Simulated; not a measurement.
# F11NaZr2Ag, PBE: a self-consistent calculation at fixed positions

Program: an electronic-structure code (development build), plane waves with its own PAW datasets. The cell is a slab in vacuum. It was generated, and needn't be a real material.

## Input

Lengths are in Å, energies in eV and positions fractional. Keys for the starting density, mixing and convergence are left out.

```yaml
crystal:
  lattice:
    - [7.999523, 0.0, 0.0]
    - [-3.997307, 8.143156, 0.0]
    - [0.0, 0.0, 17.13282133]
  atoms:
    - { symbol: F, position: [0.678952, 0.346279, 0.44197947] }
    - { symbol: F, position: [0.470629, 0.824927, 0.43150498] }
    - { symbol: F, position: [0.596912, 0.589024, 0.49667689] }
    - { symbol: F, position: [0.048183, 0.081606, 0.57242018] }
    - { symbol: Na, position: [0.063823, 0.069114, 0.42757982] }
    - { symbol: F, position: [0.081338, 0.591292, 0.43531388] }
    - { symbol: F, position: [0.878012, 0.574968, 0.55243275] }
    - { symbol: F, position: [0.764335, 0.095292, 0.52475144] }
    - { symbol: Zr, position: [0.808675, 0.582878, 0.43699732] }
    - { symbol: Zr, position: [0.354259, 0.586286, 0.43302552] }
    - { symbol: F, position: [0.931363, 0.818309, 0.4397844] }
    - { symbol: F, position: [0.216885, 0.34952, 0.43410333] }
    - { symbol: F, position: [0.29151, 0.595561, 0.54785675] }
    - { symbol: F, position: [0.329407, 0.067414, 0.52380352] }
    - { symbol: Ag, position: [0.591318, 0.078914, 0.43500676] }
kpoints:
  mp_grid: { grid: [3, 3, 1], shift: [0.0, 0.0, 0.0] }
magnetization:
  spin_polarized: false
scf:
  occupations: { method: fermi_dirac }
hamiltonian:
  pseudopotentials: { kind: paw }
  xc: pbe
basis:
  ecutwfc: 420
```

## Result

- Free energy: -26339.2171 eV per cell, -1755.9478 eV per atom (its zero depends on the PAW datasets)
- Energy extrapolated to zero smearing: -26339.0579 eV per cell
- Valence electrons: 129
- k-points at the start of the run: 5
- Spin: not polarised

Electrons near each atom are the smooth valence density's integral over a sphere (radii in Å: F 0.96, Na 1.40, Zr 1.40, Ag 1.40). The spheres may overlap, only waves up to 11 Å⁻¹ are summed, and the values aren't ionic charges.

| Atom | Electrons |
|---|---|
| F 1 | 6.74 |
| F 2 | 6.76 |
| F 3 | 6.71 |
| F 4 | 6.40 |
| Na 5 | 8.31 |
| F 6 | 6.71 |
| F 7 | 6.60 |
| F 8 | 6.56 |
| Zr 9 | 10.48 |
| Zr 10 | 10.27 |
| F 11 | 6.75 |
| F 12 | 6.72 |
| F 13 | 6.60 |
| F 14 | 6.49 |
| Ag 15 | 17.99 |

Long-wave Fourier components of the smooth valence density, as the integral over the cell of the density times exp(-iG·r), in electrons:

| h k l | d, Å | Re | Im |
|---|---|---|---|
| 0 0 1 | 17.133 | -119 | -23.8 |
| 0 0 2 | 8.566 | 91.2 | 41.3 |
| 0 1 0 | 8.143 | -1.68 | 3.74 |
| 0 1 1 | 7.355 | 3.39 | -2.22 |
| 0 1 -1 | 7.355 | 0.09 | -4.69 |
| 1 0 0 | 7.181 | -4.13 | 6.14 |
| 1 -1 0 | 7.179 | -6.01 | 1.47 |
| 1 0 1 | 6.623 | 6.99 | -0.25 |
| 1 0 -1 | 6.623 | 1.68 | -12.0 |
| 1 -1 1 | 6.621 | 6.45 | 3.93 |
| 1 -1 -1 | 6.621 | 4.67 | -5.85 |
| 0 1 2 | 5.902 | -4.68 | 0.73 |
| 0 1 -2 | 5.902 | 0.79 | 4.72 |
| 0 0 3 | 5.711 | -53.4 | -48.5 |

This state isn't known to be the ground state.
